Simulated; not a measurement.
# Mn10C4, r2SCAN: a self-consistent calculation at fixed positions

Program: an electronic-structure code (development build), plane waves with its own PAW datasets. The cell is strained, with displaced atoms. It was generated, and needn't be a real material.

## Input

Lengths are in Å, energies in eV and positions fractional. Keys for the starting density, mixing and convergence are left out.

```yaml
crystal:
  lattice:
    - [0.104792, 4.492734, -0.01407]
    - [5.738655, -2.113019, 0.114182]
    - [0.586568, 0.031137, -4.992526]
  atoms:
    - { symbol: Mn, position: [0.205478, 0.188232, 0.53762] }
    - { symbol: Mn, position: [0.981968, 0.812306, 0.93537] }
    - { symbol: Mn, position: [0.818686, 0.789633, 0.44787] }
    - { symbol: Mn, position: [0.018401, 0.182988, 0.06011] }
    - { symbol: Mn, position: [0.815, 0.436032, 0.688334] }
    - { symbol: Mn, position: [0.380496, 0.534531, 0.806515] }
    - { symbol: Mn, position: [0.191478, 0.552575, 0.324017] }
    - { symbol: Mn, position: [0.64941, 0.458668, 0.214677] }
    - { symbol: Mn, position: [0.587209, 0.990983, 0.758738] }
    - { symbol: Mn, position: [0.38942, 0.998389, 0.242745] }
    - { symbol: C, position: [0.391745, 0.222621, 0.901409] }
    - { symbol: C, position: [0.197529, 0.76445, 0.573647] }
    - { symbol: C, position: [0.57783, 0.765558, 0.072263] }
    - { symbol: C, position: [0.820449, 0.226901, 0.415084] }
kpoints:
  mp_grid: { grid: [4, 3, 4], shift: [0.5, 0.5, 0.5] }
magnetization:
  spin_polarized: false
scf:
  occupations: { method: fermi_dirac, width: 0.0194 }
  lower_state_search: "off"
hamiltonian:
  pseudopotentials: { kind: paw }
  xc: r2scan
basis:
  ecutwfc: 500
```

## Result

- Free energy: -40041.0399 eV per cell, -2860.0743 eV per atom (its zero depends on the PAW datasets)
- Energy extrapolated to zero smearing: -40041.0320 eV per cell
- Valence electrons: 166
- k-points at the start of the run: 24
- Spin: not polarised

Electrons near each atom are the smooth valence density's integral over a sphere (radii in Å: Mn 1.40, C 1.06). The spheres may overlap, only waves up to 11 Å⁻¹ are summed, and the values aren't ionic charges.

| Atom | Electrons |
|---|---|
| Mn 1 | 15.47 |
| Mn 2 | 15.39 |
| Mn 3 | 15.40 |
| Mn 4 | 15.54 |
| Mn 5 | 15.49 |
| Mn 6 | 15.55 |
| Mn 7 | 15.61 |
| Mn 8 | 15.44 |
| Mn 9 | 15.44 |
| Mn 10 | 15.44 |
| C 11 | 4.18 |
| C 12 | 4.11 |
| C 13 | 4.09 |
| C 14 | 4.03 |

Long-wave Fourier components of the smooth valence density, as the integral over the cell of the density times exp(-iG·r), in electrons:

| h k l | d, Å | Re | Im |
|---|---|---|---|
| 0 1 0 | 5.760 | -3.64 | 0.23 |
| 0 0 1 | 5.002 | -3.12 | -0.62 |
| 1 0 0 | 4.248 | 3.41 | -1.43 |
| 1 -1 0 | 4.120 | 8.93 | -4.33 |
| 0 1 1 | 3.974 | 5.47 | 0.66 |
| 0 1 -1 | 3.606 | 5.36 | -0.16 |
| 1 0 1 | 3.309 | -8.25 | -1.64 |
| 1 -1 -1 | 3.225 | 10.1 | 3.20 |
| 1 0 -1 | 3.171 | 6.30 | 3.29 |
| 1 -1 1 | 3.137 | -3.53 | 2.79 |
| 1 1 0 | 2.986 | -9.42 | -3.46 |
| 0 2 0 | 2.880 | 14.7 | -0.04 |
| 1 -2 0 | 2.855 | -7.75 | -1.53 |
| 1 1 1 | 2.660 | 8.15 | -0.99 |

This state isn't known to be the ground state. Spin polarisation was switched off, and a magnetic state may lie much lower.
